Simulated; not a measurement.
# BaMg4Ge3, a composed functional: a self-consistent calculation at fixed positions

Program: an electronic-structure code (development build), plane waves with its own PAW datasets. The cell is a slab in vacuum. It was generated, and needn't be a real material.

## Input

Lengths are in Å, energies in eV and positions fractional. Keys for the starting density, mixing and convergence are left out.

```yaml
crystal:
  lattice:
    - [4.832875, 0.0, 0.0]
    - [0.051652, 8.933628, 0.0]
    - [0.0, 0.0, 11.86879]
  atoms:
    - { symbol: Ba, position: [0.990025, 0.006217, 0.092915] }
    - { symbol: Mg, position: [0.470598, 0.31262, 0.095119] }
    - { symbol: Mg, position: [0.943952, 0.354367, 0.273178] }
    - { symbol: Mg, position: [0.490331, 0.685798, 0.088893] }
    - { symbol: Mg, position: [0.939886, 0.689361, 0.267605] }
    - { symbol: Ge, position: [0.979426, 0.501551, 0.09997] }
    - { symbol: Ge, position: [0.451289, 0.171841, 0.276604] }
    - { symbol: Ge, position: [0.447499, 0.851227, 0.283339] }
kpoints:
  mp_grid: { grid: [4, 2, 1], shift: [0.5, 0.5, 0.0] }
magnetization:
  spin_polarized: false
scf:
  occupations: { method: fermi_dirac }
  lower_state_search: "off"
hamiltonian:
  pseudopotentials: { kind: paw }
  xc: { exchange: { rpw86: 0.84, slater: 0.16 }, correlation: pbe }
basis:
  ecutwfc: 420
```

## Result

- Free energy: -26572.6417 eV per cell, -3321.5802 eV per atom (its zero depends on the PAW datasets)
- Energy extrapolated to zero smearing: -26572.5788 eV per cell
- Valence electrons: 92
- k-points at the start of the run: 4
- Spin: not polarised

Electrons near each atom are the smooth valence density's integral over a sphere (radii in Å: Ba 1.40, Mg 1.40, Ge 1.40). The spheres may overlap, only waves up to 11 Å⁻¹ are summed, and the values aren't ionic charges.

| Atom | Electrons |
|---|---|
| Ba 1 | 7.34 |
| Mg 2 | 8.94 |
| Mg 3 | 8.93 |
| Mg 4 | 8.84 |
| Mg 5 | 8.92 |
| Ge 6 | 12.91 |
| Ge 7 | 12.77 |
| Ge 8 | 12.72 |

Long-wave Fourier components of the smooth valence density, as the integral over the cell of the density times exp(-iG·r), in electrons:

| h k l | d, Å | Re | Im |
|---|---|---|---|
| 0 0 1 | 11.869 | 27.2 | -69.7 |
| 0 1 0 | 8.934 | -7.18 | 0.01 |
| 0 1 1 | 7.138 | -11.8 | 2.16 |
| 0 1 -1 | 7.138 | -11.3 | -2.46 |
| 0 0 2 | 5.934 | -26.8 | -21.4 |
| 0 1 2 | 4.943 | -8.42 | 14.6 |
| 0 1 -2 | 4.943 | -7.12 | -13.7 |
| 1 0 0 | 4.833 | -5.62 | -1.58 |
| 1 0 1 | 4.476 | 1.48 | 5.94 |
| 1 0 -1 | 4.476 | 4.21 | -4.93 |
| 0 2 0 | 4.467 | -12.1 | 2.91 |
| 1 1 0 | 4.261 | -20.3 | -5.29 |
| 1 -1 0 | 4.240 | -17.1 | -8.69 |
| 0 2 1 | 4.181 | 10.2 | 12.0 |

This state isn't known to be the ground state.
